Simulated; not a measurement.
# Si2Zr2O8, PBE: a self-consistent calculation at fixed positions

Program: an electronic-structure code (development build), plane waves with its own PAW datasets. The cell is strained, with displaced atoms. It was generated, and needn't be a real material.

## Input

Lengths are in Å, energies in eV and positions fractional. Keys for the starting density, mixing and convergence are left out.

```yaml
crystal:
  lattice:
    - [-3.206985, 3.268953, 3.166001]
    - [3.292862, -3.194507, 3.17867]
    - [3.303285, 3.290807, -3.083492]
  atoms:
    - { symbol: Si, position: [0.374457, 0.617648, 0.758468] }
    - { symbol: Si, position: [0.605809, 0.379065, 0.250838] }
    - { symbol: Zr, position: [0.89453, 0.137144, 0.77618] }
    - { symbol: Zr, position: [0.125707, 0.871759, 0.263901] }
    - { symbol: O, position: [0.262607, 0.210128, 0.073789] }
    - { symbol: O, position: [0.199416, 0.629934, 0.931901] }
    - { symbol: O, position: [0.656487, 0.206904, 0.415055] }
    - { symbol: O, position: [0.209158, 0.279703, 0.574906] }
    - { symbol: O, position: [0.741381, 0.802918, 0.933494] }
    - { symbol: O, position: [0.804597, 0.724302, 0.436399] }
    - { symbol: O, position: [0.378413, 0.805596, 0.565842] }
    - { symbol: O, position: [0.795664, 0.363093, 0.077887] }
kpoints:
  mp_grid: { grid: [4, 4, 4], shift: [0.5, 0.0, 0.0] }
magnetization:
  spin_polarized: false
scf:
  occupations: { method: fermi_dirac }
  lower_state_search: "off"
hamiltonian:
  pseudopotentials: { kind: paw }
  xc: pbe
basis:
  ecutwfc: 420
```

## Result

- Free energy: -14194.8921 eV per cell, -1182.9077 eV per atom (its zero depends on the PAW datasets)
- Energy extrapolated to zero smearing: -14194.8921 eV per cell
- Valence electrons: 80
- k-points at the start of the run: 32
- Spin: not polarised

Electrons near each atom are the smooth valence density's integral over a sphere (radii in Å: Si 1.40, Zr 1.40, O 0.95). The spheres may overlap, only waves up to 11 Å⁻¹ are summed, and the values aren't ionic charges.

| Atom | Electrons |
|---|---|
| Si 1 | 7.12 |
| Si 2 | 7.82 |
| Zr 3 | 10.00 |
| Zr 4 | 9.96 |
| O 5 | 5.93 |
| O 6 | 5.89 |
| O 7 | 5.88 |
| O 8 | 5.89 |
| O 9 | 5.82 |
| O 10 | 5.86 |
| O 11 | 5.82 |
| O 12 | 5.85 |

Long-wave Fourier components of the smooth valence density, as the integral over the cell of the density times exp(-iG·r), in electrons:

| h k l | d, Å | Re | Im |
|---|---|---|---|
| 0 0 1 | 4.717 | 0.76 | -0.87 |
| 0 1 0 | 4.634 | 5.42 | -0.77 |
| 1 0 0 | 4.613 | 8.09 | -0.18 |
| 1 -1 0 | 4.583 | 0.39 | 0.75 |
| 1 0 -1 | 4.509 | 5.94 | 0.06 |
| 0 1 -1 | 4.505 | -5.69 | -1.51 |
| 1 -1 -1 | 3.296 | 22.0 | 0.40 |
| 1 -1 1 | 3.278 | -20.8 | 3.04 |
| 1 1 -1 | 3.171 | -0.30 | 2.27 |
| 0 1 1 | 2.734 | -3.35 | -1.45 |
| 1 0 1 | 2.725 | 5.18 | 0.86 |
| 1 1 0 | 2.677 | 3.42 | -0.38 |
| 1 0 -2 | 2.660 | 5.00 | -1.65 |
| 1 -2 0 | 2.660 | 1.69 | 0.29 |

This state isn't known to be the ground state.
